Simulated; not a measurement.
# S2O8Mn4F6K2, PBEsol: a self-consistent calculation at fixed positions

Program: an electronic-structure code (development build), plane waves with its own PAW datasets. The cell is a stack of two films. It was generated, and needn't be a real material.

## Input

Lengths are in Å, energies in eV and positions fractional. Keys for the starting density, mixing and convergence are left out.

```yaml
crystal:
  lattice:
    - [4.389421, 0.002467, 0.002552]
    - [-0.940765, -4.200403, -0.004068]
    - [0.008936, 0.012908, 15.361731]
  atoms:
    - { symbol: S, position: [0.177133, 0.212485, 0.434688] }
    - { symbol: S, position: [0.880487, 0.458158, 0.19783] }
    - { symbol: O, position: [0.330414, 0.085723, 0.055089] }
    - { symbol: O, position: [0.815024, 0.568183, 0.283026] }
    - { symbol: O, position: [0.796763, 0.630032, 0.104776] }
    - { symbol: O, position: [0.305613, 0.122415, 0.341365] }
    - { symbol: Mn, position: [0.571596, 0.869612, 0.073816], spin: 4.5 }
    - { symbol: Mn, position: [0.557912, 0.905583, 0.309228], spin: 4.5 }
    - { symbol: O, position: [0.324755, 0.56055, 0.428918] }
    - { symbol: O, position: [0.763337, 0.130243, 0.195022] }
    - { symbol: O, position: [0.242456, 0.612667, 0.181772] }
    - { symbol: O, position: [0.825158, 0.110419, 0.429839] }
    - { symbol: F, position: [0.775513, 0.962463, 0.541521] }
    - { symbol: F, position: [0.783916, 0.012134, 0.787605] }
    - { symbol: F, position: [0.302242, 0.940679, 0.66435] }
    - { symbol: F, position: [0.285628, 0.992399, 0.910876] }
    - { symbol: F, position: [0.291932, 0.48081, 0.546438] }
    - { symbol: F, position: [0.283887, 0.4903, 0.778466] }
    - { symbol: K, position: [0.7569, 0.468696, 0.662593] }
    - { symbol: K, position: [0.768339, 0.476495, 0.915508] }
    - { symbol: Mn, position: [0.310695, 0.013835, 0.551153], spin: 4.5 }
    - { symbol: Mn, position: [0.295924, 0.014855, 0.786199], spin: 4.5 }
kpoints:
  mp_grid: { grid: [4, 4, 2], shift: [0.5, 0.0, 0.5] }
magnetization:
  spin_polarized: true
scf:
  occupations: { method: fermi_dirac, width: 0.0218 }
hamiltonian:
  pseudopotentials: { kind: paw }
  xc: pbesol
basis:
  ecutwfc: 420
```

## Result

- Free energy: -29557.7068 eV per cell, -1343.5321 eV per atom (its zero depends on the PAW datasets)
- Energy extrapolated to zero smearing: -29557.7019 eV per cell
- Valence electrons: 180
- k-points at the start of the run: 16
- Spin: collinear
- Total spin moment of the cell: about 18.0 μB

Electrons near each atom are the smooth valence density's integral over a sphere (radii in Å: S 1.32, O 0.95, Mn 1.40, F 0.96, K 1.40). The spheres may overlap, only waves up to 11 Å⁻¹ are summed, and the values aren't ionic charges. The spin moments are the program's own, from other spheres that don't overlap.

| Atom | Electrons | Spin moment, μB |
|---|---|---|
| S 1 | 8.35 | 0.01 |
| S 2 | 9.47 | 0.02 |
| O 3 | 5.70 | 0.02 |
| O 4 | 5.98 | 0.03 |
| O 5 | 5.88 | 0.03 |
| O 6 | 5.94 | 0.09 |
| Mn 7 | 16.20 | 2.46 |
| Mn 8 | 14.91 | 3.19 |
| O 9 | 5.89 | 0.01 |
| O 10 | 6.07 | 0.05 |
| O 11 | 5.75 | 0.05 |
| O 12 | 5.87 | 0.02 |
| F 13 | 6.72 | 0.08 |
| F 14 | 6.68 | 0.07 |
| F 15 | 6.83 | 0.09 |
| F 16 | 6.69 | 0.07 |
| F 17 | 6.76 | 0.07 |
| F 18 | 6.69 | 0.07 |
| K 19 | 7.87 | 0.01 |
| K 20 | 7.83 | 0.01 |
| Mn 21 | 14.96 | 3.36 |
| Mn 22 | 14.52 | 3.77 |

Long-wave Fourier components of the smooth valence density, as its integral over the cell times exp(-iG·r), in electrons:

| h k l | d, Å | Re | Im |
|---|---|---|---|
| 0 0 1 | 15.362 | -11.9 | -2.73 |
| 0 0 2 | 7.681 | -7.19 | -5.62 |
| 0 0 3 | 5.121 | -13.4 | -7.28 |
| 1 0 0 | 4.283 | -29.0 | -13.1 |
| 0 1 0 | 4.200 | 37.5 | 6.94 |
| 1 0 1 | 4.126 | 21.5 | 19.8 |
| 1 0 -1 | 4.125 | -25.8 | 11.3 |
| 0 1 -1 | 4.053 | -14.2 | 2.76 |
| 0 1 1 | 4.050 | 3.38 | 17.8 |
| 0 0 4 | 3.840 | 3.14 | -31.7 |
| 1 0 2 | 3.742 | 3.71 | -4.27 |
| 1 0 -2 | 3.739 | -8.85 | -8.38 |
| 0 1 -2 | 3.688 | -7.10 | -6.49 |
| 0 1 2 | 3.682 | 15.5 | 2.15 |

A later search on this cell and these settings reached a state 2.0 meV per atom lower, so the state above isn't the ground state.
